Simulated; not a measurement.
# NiFe2O2, r2SCAN +U with spin-orbit coupling: a self-consistent calculation at fixed positions

Program: an electronic-structure code (development build), plane waves with its own PAW datasets. The cell is a known structure type with other elements put in, at an estimated volume. It was generated, and needn't be a real material.

## Input

Lengths are in Å, energies in eV and positions fractional. Keys for the starting density, mixing and convergence are left out.

```yaml
crystal:
  lattice:
    - [0.0, 2.749373, 0.0]
    - [3.703096, 0.0, 0.0]
    - [1.851548, 1.374687, -4.464887]
  atoms:
    - { symbol: Ni, position: [0.0, 0.5, 0.0], spin: 2, spin_axis: [0.36845, 0.27356, -0.88849] }
    - { symbol: Fe, position: [0.293, 0.793, 0.414], spin: -4, spin_axis: [0.36845, 0.27356, -0.88849] }
    - { symbol: Fe, position: [0.707, 0.207, 0.586], spin: 4, spin_axis: [0.36845, 0.27356, -0.88849] }
    - { symbol: O, position: [0.356, 0.356, 0.288] }
    - { symbol: O, position: [0.644, 0.644, 0.712] }
kpoints:
  mp_grid: { grid: [7, 5, 4], shift: [0.5, 0.0, 0.5] }
magnetization:
  noncollinear: true
  spin_orbit: true
scf:
  occupations: { method: fermi_dirac }
hamiltonian:
  pseudopotentials: { kind: paw_fr }
  xc: r2scan
  hubbard:
    projectors: all-electron-ortho-atomic
    sites:
      - { species: Fe, l: d, u_eff: 1.69 }
      - { species: Ni, l: d, u_eff: 4.88 }
basis:
  ecutwfc: 500
```

## Result

- Free energy: -15942.8386 eV per cell, -3188.5677 eV per atom (its zero depends on the PAW datasets)
- Energy extrapolated to zero smearing: -15942.8210 eV per cell
- Valence electrons: 62
- k-points at the start of the run: 140
- Spin: spinor wavefunctions
- Total spin moment of the cell: about (-2.2, -1.6, 5.3) μB

Electrons near each atom are the smooth valence density's integral over a sphere (radii in Å: Ni 1.38, Fe 1.40, O 0.95). The spheres may overlap, only waves up to 11 Å⁻¹ are summed, and the values aren't ionic charges. The spin moments are the program's own, under a smooth weight round each atom that overlaps its neighbours', so an atom can show some of a neighbour's spin and they needn't add up to the total.

| Atom | Electrons | Spin moment (x, y, z), μB |
|---|---|---|
| Ni 1 | 18.70 | 0.28, 0.20, -0.66 |
| Fe 2 | 16.74 | -1.16, -0.86, 2.81 |
| Fe 3 | 16.74 | -1.16, -0.86, 2.81 |
| O 4 | 6.00 | -0.24, -0.18, 0.59 |
| O 5 | 6.00 | -0.24, -0.18, 0.59 |

Eigenvalues of the Hubbard occupation matrices (spin and orbital together):

- Ni 1 3d: 0.14 0.85 0.88 0.96 0.98 0.98 0.98 0.99 0.99 0.99
- Fe 2 3d: 0.19 0.22 0.30 0.45 0.54 0.97 0.98 0.99 0.99 1.00
- Fe 3 3d: 0.19 0.22 0.30 0.45 0.54 0.97 0.98 0.99 0.99 1.00

Long-wave Fourier components of the smooth valence density, as its integral over the cell times exp(-iG·r), in electrons:

| h k l | d, Å | Re | Im |
|---|---|---|---|
| 0 0 1 | 4.465 | -9.89 | 0.00 |
| 0 1 0 | 3.421 | -13.8 | 0.00 |
| 0 1 1 | 3.421 | -13.8 | 0.00 |
| 1 0 1 | 2.628 | 2.26 | 0.00 |
| 1 0 0 | 2.628 | 2.26 | 0.00 |
| 0 1 2 | 2.320 | -19.2 | 0.00 |
| 0 1 -1 | 2.320 | -19.2 | 0.00 |
| 0 0 2 | 2.232 | 14.3 | 0.00 |
| 1 1 1 | 2.208 | -23.0 | 0.00 |
| 1 -1 0 | 2.208 | -22.9 | 0.00 |
| 1 0 2 | 2.020 | 28.8 | 0.00 |
| 1 0 -1 | 2.020 | 28.8 | 0.00 |
| 1 1 2 | 1.979 | 2.50 | 0.00 |
| 1 -1 1 | 1.979 | 2.44 | 0.00 |

This state isn't known to be the ground state.
